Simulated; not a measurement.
# F6MoNa, PBE: a self-consistent calculation at fixed positions

Program: an electronic-structure code (development build), plane waves with its own PAW datasets. The cell matches entry 1535938 of the Crystallography Open Database, at 0.973 times its volume per atom.

## Input

Lengths are in Å, energies in eV and positions fractional. Keys for the starting density, mixing and convergence are left out.

```yaml
crystal:
  lattice:
    - [0.0, 4.059276, 4.059276]
    - [4.059276, 0.0, 4.059276]
    - [4.059276, 4.059276, 0.0]
  atoms:
    - { symbol: F, position: [0.788, 0.212, 0.212] }
    - { symbol: F, position: [0.212, 0.788, 0.212] }
    - { symbol: F, position: [0.212, 0.788, 0.788] }
    - { symbol: F, position: [0.788, 0.212, 0.788] }
    - { symbol: F, position: [0.212, 0.212, 0.788] }
    - { symbol: F, position: [0.788, 0.788, 0.212] }
    - { symbol: Mo, position: [0.0, 0.0, 0.0] }
    - { symbol: Na, position: [0.5, 0.5, 0.5] }
kpoints:
  mp_grid: { grid: [4, 4, 4], shift: [0.0, 0.0, 0.0] }
magnetization:
  spin_polarized: false
scf:
  occupations: { method: fermi_dirac }
  lower_state_search: "off"
hamiltonian:
  pseudopotentials: { kind: paw }
  xc: pbe
basis:
  ecutwfc: 420
```

## Result

- Free energy: -11293.3839 eV per cell, -1411.6730 eV per atom (its zero depends on the PAW datasets)
- Energy extrapolated to zero smearing: -11293.2589 eV per cell
- Valence electrons: 65
- k-points at the start of the run: 8
- Spin: not polarised

Electrons near each atom are the smooth valence density's integral over a sphere (radii in Å: F 0.96, Mo 1.40, Na 1.40). The spheres may overlap, only waves up to 11 Å⁻¹ are summed, and the values aren't ionic charges.

| Atom | Electrons |
|---|---|
| F 1 | 6.88 |
| F 2 | 6.88 |
| F 3 | 6.88 |
| F 4 | 6.88 |
| F 5 | 6.88 |
| F 6 | 6.88 |
| Mo 7 | 16.61 |
| Na 8 | 8.30 |

Long-wave Fourier components of the smooth valence density, as its integral over the cell times exp(-iG·r), in electrons:

| h k l | d, Å | Re | Im |
|---|---|---|---|
| 0 0 1 | 4.687 | 11.7 | 0.00 |
| 0 1 0 | 4.687 | 11.7 | 0.00 |
| 1 0 0 | 4.687 | 11.7 | 0.00 |
| 1 1 1 | 4.687 | 11.7 | 0.00 |
| 0 1 1 | 4.059 | 30.6 | 0.00 |
| 1 0 1 | 4.059 | 30.6 | 0.00 |
| 1 1 0 | 4.059 | 30.6 | 0.00 |
| 0 1 -1 | 2.870 | 5.45 | 0.00 |
| 1 0 -1 | 2.870 | 5.45 | 0.00 |
| 1 1 2 | 2.870 | 5.45 | 0.00 |
| 1 2 1 | 2.870 | 5.45 | 0.00 |
| 1 -1 0 | 2.870 | 5.45 | 0.00 |
| 2 1 1 | 2.870 | 5.45 | 0.00 |
| 0 1 2 | 2.448 | -1.81 | 0.00 |

This state isn't known to be the ground state.
